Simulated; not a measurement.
# Ba2WFeO6, PBE +U: a self-consistent calculation at fixed positions

Program: an electronic-structure code (development build), plane waves with its own PAW datasets. The cell is a slab in vacuum. It was generated, and needn't be a real material.

## Input

Lengths are in Å, energies in eV and positions fractional. Keys for the starting density, mixing and convergence are left out.

```yaml
crystal:
  lattice:
    - [5.707735, 0.0, 0.0]
    - [2.838516, -5.071606, 0.0]
    - [0.0, 0.0, 20.71455158]
  atoms:
    - { symbol: Ba, position: [0.369874, 0.371225, 0.46261148] }
    - { symbol: Ba, position: [0.026268, 0.006836, 0.58522318] }
    - { symbol: W, position: [0.073524, 0.037222, 0.41033956] }
    - { symbol: Fe, position: [0.700297, 0.716457, 0.51146603] }
    - { symbol: O, position: [0.531569, 0.485973, 0.58429772] }
    - { symbol: O, position: [0.322069, 0.872016, 0.46960706] }
    - { symbol: O, position: [0.90641, 0.855281, 0.47564398] }
    - { symbol: O, position: [0.015773, 0.565667, 0.57724949] }
    - { symbol: O, position: [0.81389, 0.397753, 0.46781739] }
    - { symbol: O, position: [0.520919, 0.090158, 0.58966044] }
kpoints:
  mp_grid: { grid: [4, 4, 1], shift: [0.5, 0.5, 0.0] }
magnetization:
  spin_polarized: false
scf:
  occupations: { method: cold, width: 0.0486 }
  lower_state_search: "off"
hamiltonian:
  pseudopotentials: { kind: paw }
  xc: pbe
  hubbard:
    projectors: all-electron-ortho-atomic
    sites: [{ species: Fe, l: d, u_eff: 6.54 }]
efield:
  axis: 3
  dipole_correction: true
  amplitude: -0.276
basis:
  ecutwfc: 420
```

## Result

- Free energy: -30156.0749 eV per cell, -3015.6075 eV per atom (its zero depends on the PAW datasets)
- Energy extrapolated to zero smearing: -30156.0740 eV per cell
- Valence electrons: 86
- k-points at the start of the run: 8
- Spin: not polarised

Electrons near each atom are the smooth valence density's integral over a sphere (radii in Å: Ba 1.40, W 1.40, Fe 1.40, O 0.95). The spheres may overlap, only waves up to 11 Å⁻¹ are summed, and the values aren't ionic charges.

| Atom | Electrons |
|---|---|
| Ba 1 | 7.38 |
| Ba 2 | 7.36 |
| W 3 | 12.53 |
| Fe 4 | 15.93 |
| O 5 | 5.30 |
| O 6 | 5.76 |
| O 7 | 5.61 |
| O 8 | 5.40 |
| O 9 | 5.59 |
| O 10 | 5.31 |

Eigenvalues of the Hubbard occupation matrices (for one spin):

- Fe 4 3d: 0.16 0.17 0.95 0.97 0.98

Long-wave Fourier components of the smooth valence density, as its integral over the cell times exp(-iG·r), in electrons:

| h k l | d, Å | Re | Im |
|---|---|---|---|
| 0 0 1 | 20.715 | -78.4 | 2.41 |
| 0 0 2 | 10.357 | 58.4 | -3.56 |
| 0 0 3 | 6.905 | -33.3 | 2.50 |
| 0 0 4 | 5.179 | 10.8 | 0.99 |
| 0 1 0 | 5.072 | 6.25 | 9.95 |
| 1 0 0 | 4.981 | 6.17 | 7.16 |
| 1 1 0 | 4.968 | 1.87 | -7.88 |
| 0 1 1 | 4.926 | -5.92 | -15.2 |
| 0 1 -1 | 4.926 | -2.87 | -6.08 |
| 1 0 1 | 4.843 | -8.95 | -12.9 |
| 1 0 -1 | 4.843 | -0.66 | -3.00 |
| 1 1 1 | 4.831 | -5.22 | 3.09 |
| 1 1 -1 | 4.831 | 4.92 | 11.8 |
| 0 1 2 | 4.555 | 2.68 | 20.0 |

This state isn't known to be the ground state.
